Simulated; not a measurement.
# PbF3Hf, PBE: a self-consistent calculation at fixed positions

Program: an electronic-structure code (development build), plane waves with its own PAW datasets. The cell is a known structure type with other elements put in, then strained and with its atoms displaced. It was generated, and needn't be a real material.

## Input

Lengths are in Å, energies in eV and positions fractional. Keys for the starting density, mixing and convergence are left out.

```yaml
crystal:
  lattice:
    - [3.120592, 3.127493, 0.002537]
    - [3.117917, -3.124822, -0.001754]
    - [-0.00055, -0.003008, -4.374714]
  atoms:
    - { symbol: Pb, position: [0.993311, 0.007915, 0.005207] }
    - { symbol: F, position: [0.499532, 0.035706, 0.494907] }
    - { symbol: F, position: [0.955252, 0.517471, 0.496775] }
    - { symbol: F, position: [0.500565, 0.509205, 0.012606] }
    - { symbol: Hf, position: [0.466372, 0.545393, 0.492317] }
kpoints:
  mp_grid: { grid: [4, 4, 4], shift: [0.0, 0.5, 0.0] }
magnetization:
  spin_polarized: false
scf:
  occupations: { method: fermi_dirac }
  lower_state_search: "off"
hamiltonian:
  pseudopotentials: { kind: paw }
  xc: pbe
basis:
  ecutwfc: 420
```

## Result

- Free energy: -30054.4204 eV per cell, -6010.8841 eV per atom (its zero depends on the PAW datasets)
- Energy extrapolated to zero smearing: -30054.3193 eV per cell
- Valence electrons: 61
- k-points at the start of the run: 32
- Spin: not polarised

Electrons near each atom are the smooth valence density's integral over a sphere (radii in Å: Pb 1.40, F 0.96, Hf 1.40). The spheres may overlap, only waves up to 11 Å⁻¹ are summed, and the values aren't ionic charges.

| Atom | Electrons |
|---|---|
| Pb 1 | 11.93 |
| F 2 | 6.70 |
| F 3 | 6.70 |
| F 4 | 6.71 |
| Hf 5 | 23.80 |

Long-wave Fourier components of the smooth valence density, as its integral over the cell times exp(-iG·r), in electrons:

| h k l | d, Å | Re | Im |
|---|---|---|---|
| 1 0 0 | 4.418 | -16.7 | -2.24 |
| 0 1 0 | 4.414 | -16.2 | 5.05 |
| 0 0 1 | 4.375 | -16.9 | -2.16 |
| 1 -1 0 | 3.126 | 18.2 | 6.08 |
| 1 1 0 | 3.119 | 20.1 | -1.45 |
| 1 0 -1 | 3.110 | 19.8 | 1.42 |
| 0 1 1 | 3.108 | 19.4 | -3.45 |
| 1 0 1 | 3.107 | 19.5 | 3.62 |
| 0 1 -1 | 3.106 | 19.0 | -5.36 |
| 1 -1 -1 | 2.545 | 6.50 | -2.48 |
| 1 -1 1 | 2.542 | 7.14 | -4.49 |
| 1 1 -1 | 2.540 | 5.41 | 1.67 |
| 1 1 1 | 2.539 | 5.28 | -0.53 |
| 2 0 0 | 2.209 | 29.9 | 8.34 |

This state isn't known to be the ground state.
